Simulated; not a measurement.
# Dy2Cs2Se6Zn2, a composed functional: a self-consistent calculation at fixed positions

Program: an electronic-structure code (development build), plane waves with its own PAW datasets. The cell is strained, with displaced atoms. It was generated, and needn't be a real material.

## Input

Lengths are in Å, energies in eV and positions fractional. Keys for the starting density, mixing and convergence are left out.

```yaml
crystal:
  lattice:
    - [4.13044, -0.024026, -0.035586]
    - [2.111102, -7.915133, 0.146016]
    - [0.094047, 0.226696, -10.898474]
  atoms:
    - { symbol: Dy, position: [0.0251, 0.018707, 0.99345] }
    - { symbol: Dy, position: [0.945437, 0.011427, 0.50812] }
    - { symbol: Cs, position: [0.773933, 0.505564, 0.720558] }
    - { symbol: Cs, position: [0.213928, 0.495711, 0.231672] }
    - { symbol: Se, position: [0.448679, 0.231787, 0.917339] }
    - { symbol: Se, position: [0.609215, 0.762185, 0.449218] }
    - { symbol: Se, position: [0.620648, 0.782477, 0.056632] }
    - { symbol: Se, position: [0.374933, 0.261586, 0.55091] }
    - { symbol: Se, position: [0.094865, 0.867151, 0.781192] }
    - { symbol: Se, position: [0.93623, 0.119726, 0.254524] }
    - { symbol: Zn, position: [0.481822, 0.080911, 0.739607] }
    - { symbol: Zn, position: [0.528393, 0.897423, 0.23142] }
kpoints:
  mp_grid: { grid: [5, 3, 2], shift: [0.0, 0.0, 0.5] }
magnetization:
  spin_polarized: false
scf:
  occupations: { method: methfessel_paxton, width: 0.2329 }
hamiltonian:
  pseudopotentials: { kind: paw }
  xc: { exchange: r2scan, correlation: pbe }
basis:
  ecutwfc: 500
```

## Result

- Free energy: -72128.1161 eV per cell, -6010.6763 eV per atom (its zero depends on the PAW datasets)
- Energy extrapolated to zero smearing: -72128.0762 eV per cell
- Valence electrons: 178
- k-points at the start of the run: 15
- Spin: not polarised

Electrons near each atom are the smooth valence density's integral over a sphere (radii in Å: Dy 1.40, Cs 1.40, Se 1.40, Zn 1.40). The spheres may overlap, only waves up to 11 Å⁻¹ are summed, and the values aren't ionic charges.

| Atom | Electrons |
|---|---|
| Dy 1 | 17.82 |
| Dy 2 | 17.72 |
| Cs 3 | 6.71 |
| Cs 4 | 6.70 |
| Se 5 | 15.27 |
| Se 6 | 15.09 |
| Se 7 | 15.38 |
| Se 8 | 15.13 |
| Se 9 | 15.16 |
| Se 10 | 15.10 |
| Zn 11 | 11.32 |
| Zn 12 | 11.48 |

Long-wave Fourier components of the smooth valence density, as its integral over the cell times exp(-iG·r), in electrons:

| h k l | d, Å | Re | Im |
|---|---|---|---|
| 0 0 1 | 10.890 | 1.16 | 3.73 |
| 0 1 0 | 7.898 | 66.2 | -1.44 |
| 0 1 -1 | 6.524 | -5.65 | 2.92 |
| 0 1 1 | 6.270 | 18.8 | 3.93 |
| 0 0 2 | 5.445 | 14.5 | 1.45 |
| 0 1 -2 | 4.573 | 8.02 | -5.42 |
| 0 1 2 | 4.398 | 11.0 | 3.73 |
| 1 1 0 | 4.007 | 0.49 | 2.59 |
| 1 0 0 | 3.984 | -6.58 | 4.97 |
| 0 2 0 | 3.949 | -3.98 | 1.29 |
| 1 0 1 | 3.775 | 16.7 | -7.21 |
| 1 1 1 | 3.769 | -17.1 | -1.26 |
| 0 2 -1 | 3.763 | 5.25 | 2.25 |
| 1 1 -1 | 3.753 | 23.9 | -6.31 |

This state isn't known to be the ground state.
